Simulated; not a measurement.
# MgAlF5, LDA: a self-consistent calculation at fixed positions

Program: an electronic-structure code (development build), plane waves with its own PAW datasets. The cell is strained, with displaced atoms. It was generated, and needn't be a real material.

## Input

Lengths are in Å, energies in eV and positions fractional. Keys for the starting density, mixing and convergence are left out.

```yaml
crystal:
  lattice:
    - [-0.021026, 0.014463, 3.497596]
    - [3.592478, -2.985012, 1.714735]
    - [3.609072, 2.979751, -1.757866]
  atoms:
    - { symbol: Mg, position: [0.968515, 0.022458, 0.974799] }
    - { symbol: Al, position: [0.987874, 0.509291, 0.474492] }
    - { symbol: F, position: [0.019378, 0.73018, 0.761304] }
    - { symbol: F, position: [0.027129, 0.240715, 0.262514] }
    - { symbol: F, position: [0.567014, 0.469744, 0.482249] }
    - { symbol: F, position: [0.679625, 0.794657, 0.171756] }
    - { symbol: F, position: [0.280246, 0.213953, 0.80306] }
kpoints:
  mp_grid: { grid: [6, 4, 4], shift: [0.5, 0.5, 0.0] }
magnetization:
  spin_polarized: false
scf:
  occupations: { method: fermi_dirac, width: 0.042 }
  lower_state_search: "off"
hamiltonian:
  pseudopotentials: { kind: paw }
  xc: lda
basis:
  ecutwfc: 420
```

## Result

- Free energy: -6393.3962 eV per cell, -913.3423 eV per atom (its zero depends on the PAW datasets)
- Energy extrapolated to zero smearing: -6393.3962 eV per cell
- Valence electrons: 48
- k-points at the start of the run: 48
- Spin: not polarised

Electrons near each atom are the smooth valence density's integral over a sphere (radii in Å: Mg 1.40, Al 1.40, F 0.96). The spheres may overlap, only waves up to 11 Å⁻¹ are summed, and the values aren't ionic charges.

| Atom | Electrons |
|---|---|
| Mg 1 | 9.99 |
| Al 2 | 5.65 |
| F 3 | 6.77 |
| F 4 | 6.81 |
| F 5 | 6.87 |
| F 6 | 6.78 |
| F 7 | 6.78 |

Long-wave Fourier components of the smooth valence density, as its integral over the cell times exp(-iG·r), in electrons:

| h k l | d, Å | Re | Im |
|---|---|---|---|
| 0 1 0 | 4.603 | 3.39 | -2.42 |
| 0 0 1 | 4.597 | 5.60 | 0.80 |
| 0 1 1 | 3.601 | 13.6 | 2.40 |
| 1 0 -1 | 3.161 | 0.52 | -3.14 |
| 1 1 0 | 3.131 | 0.29 | -2.04 |
| 1 0 0 | 3.030 | 9.89 | 1.69 |
| 1 1 -1 | 3.008 | 9.51 | 1.29 |
| 0 1 -1 | 2.990 | 14.9 | 0.97 |
| 1 -1 -1 | 2.331 | -7.82 | 5.64 |
| 1 0 -2 | 2.319 | -11.1 | 2.18 |
| 1 1 1 | 2.306 | -11.6 | 2.42 |
| 0 2 0 | 2.302 | -6.65 | -1.29 |
| 0 0 2 | 2.299 | -4.74 | 3.39 |
| 1 2 0 | 2.298 | -9.15 | -0.72 |

This state isn't known to be the ground state.
